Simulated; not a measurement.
# OLuIn3, revPBE: a self-consistent calculation at fixed positions

Program: an electronic-structure code (development build), plane waves with its own PAW datasets. The cell is a known structure type with other elements put in, at an estimated volume. It was generated, and needn't be a real material.

## Input

Lengths are in Å, energies in eV and positions fractional. Keys for the starting density, mixing and convergence are left out.

```yaml
crystal:
  lattice:
    - [4.761211, 0.0, 0.0]
    - [0.0, 4.761211, 0.0]
    - [0.0, 0.0, 4.761211]
  atoms:
    - { symbol: O, position: [0.5, 0.5, 0.5] }
    - { symbol: Lu, position: [0.0, 0.0, 0.0] }
    - { symbol: In, position: [0.0, 0.5, 0.5] }
    - { symbol: In, position: [0.5, 0.0, 0.5] }
    - { symbol: In, position: [0.5, 0.5, 0.0] }
kpoints:
  mp_grid: { grid: [4, 4, 4], shift: [0.0, 0.0, 0.0] }
magnetization:
  spin_polarized: false
scf:
  occupations: { method: gaussian, width: 0.0193 }
  lower_state_search: "off"
hamiltonian:
  pseudopotentials: { kind: paw }
  xc: revpbe
basis:
  ecutwfc: 420
```

## Result

- Free energy: -32120.4934 eV per cell, -6424.0987 eV per atom (its zero depends on the PAW datasets)
- Energy extrapolated to zero smearing: -32120.4931 eV per cell
- Valence electrons: 70
- k-points at the start of the run: 10
- Spin: not polarised

Electrons near each atom are the smooth valence density's integral over a sphere (radii in Å: O 0.95, Lu 1.40, In 1.40). The spheres may overlap, only waves up to 11 Å⁻¹ are summed, and the values aren't ionic charges.

| Atom | Electrons |
|---|---|
| O 1 | 5.63 |
| Lu 2 | 22.75 |
| In 3 | 11.42 |
| In 4 | 11.42 |
| In 5 | 11.42 |

Long-wave Fourier components of the smooth valence density, as its integral over the cell times exp(-iG·r), in electrons:

| h k l | d, Å | Re | Im |
|---|---|---|---|
| 0 0 1 | 4.761 | 5.38 | 0.00 |
| 0 1 0 | 4.761 | 5.38 | 0.00 |
| 1 0 0 | 4.761 | 5.38 | 0.00 |
| 0 1 1 | 3.367 | 14.6 | 0.00 |
| 0 1 -1 | 3.367 | 14.6 | 0.00 |
| 1 0 1 | 3.367 | 14.6 | 0.00 |
| 1 0 -1 | 3.367 | 14.6 | 0.00 |
| 1 1 0 | 3.367 | 14.6 | 0.00 |
| 1 -1 0 | 3.367 | 14.6 | 0.00 |
| 1 1 1 | 2.749 | 32.8 | 0.00 |
| 1 1 -1 | 2.749 | 32.8 | 0.00 |
| 1 -1 1 | 2.749 | 32.8 | 0.00 |
| 1 -1 -1 | 2.749 | 32.8 | 0.00 |
| 0 0 2 | 2.381 | 36.4 | 0.00 |

This state isn't known to be the ground state.
